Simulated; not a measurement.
# C3H5Br, PBE: a self-consistent calculation at fixed positions

Program: an electronic-structure code (development build), plane waves with its own PAW datasets. The system is an isolated atom, molecule or cluster in a periodic box.

## Input

Lengths are in Å, energies in eV and positions fractional. Keys for the starting density, mixing and convergence are left out.

```yaml
crystal:
  lattice:
    - [10.657388, 0.0, 0.0]
    - [0.0, 11.559682, 0.0]
    - [0.0, 0.0, 11.102121]
  atoms:
    - { symbol: C, position: [0.560339939, 0.615188686, 0.556639005] }
    - { symbol: C, position: [0.525757655, 0.469446701, 0.570163773] }
    - { symbol: C, position: [0.454644023, 0.434921681, 0.492918097] }
    - { symbol: H, position: [0.603490941, 0.633570215, 0.480185687] }
    - { symbol: H, position: [0.623823545, 0.630198054, 0.626593878] }
    - { symbol: H, position: [0.473530308, 0.653186097, 0.567430743] }
    - { symbol: H, position: [0.572498377, 0.430559186, 0.638892548] }
    - { symbol: Br, position: [0.376176455, 0.510784039, 0.361107452] }
    - { symbol: H, position: [0.442222005, 0.346813903, 0.503460565] }
kpoints:
  mp_grid: { grid: [1, 1, 1], shift: [0.0, 0.0, 0.0] }
magnetization:
  spin_polarized: false
scf:
  occupations: { method: fermi_dirac }
  lower_state_search: "off"
hamiltonian:
  pseudopotentials: { kind: paw }
  xc: pbe
basis:
  ecutwfc: 420
```

## Result

- Free energy: -3613.7887 eV per cell, -401.5321 eV per atom (its zero depends on the PAW datasets)
- Energy extrapolated to zero smearing: -3613.7887 eV per cell
- Valence electrons: 24
- k-points at the start of the run: 1
- Spin: not polarised

Electrons near each atom are the smooth valence density's integral over a sphere (radii in Å: C 1.06, H 0.66, Br 1.40). The spheres may overlap, only waves up to 11 Å⁻¹ are summed, and the values aren't ionic charges.

| Atom | Electrons |
|---|---|
| C 1 | 4.65 |
| C 2 | 4.77 |
| C 3 | 4.77 |
| H 4 | 1.01 |
| H 5 | 0.94 |
| H 6 | 0.95 |
| H 7 | 0.96 |
| Br 8 | 6.19 |
| H 9 | 0.94 |

Long-wave Fourier components of the smooth valence density, as its integral over the cell times exp(-iG·r), in electrons:

| h k l | d, Å | Re | Im |
|---|---|---|---|
| 0 1 0 | 11.560 | -20.1 | 1.77 |
| 0 0 1 | 11.102 | -19.2 | -0.58 |
| 1 0 0 | 10.657 | -19.8 | -2.49 |
| 0 1 1 | 8.007 | 15.1 | -0.21 |
| 0 1 -1 | 8.007 | 16.7 | -2.50 |
| 1 1 0 | 7.835 | 14.7 | 1.52 |
| 1 -1 0 | 7.835 | 18.3 | 4.01 |
| 1 0 1 | 7.688 | 11.6 | 0.57 |
| 1 0 -1 | 7.688 | 20.9 | 1.81 |
| 1 1 1 | 6.402 | -6.86 | -1.01 |
| 1 1 -1 | 6.402 | -16.5 | -0.02 |
| 1 -1 1 | 6.402 | -11.5 | -1.77 |
| 1 -1 -1 | 6.402 | -18.6 | -3.02 |
| 0 2 0 | 5.780 | 11.3 | -1.44 |

This state isn't known to be the ground state.
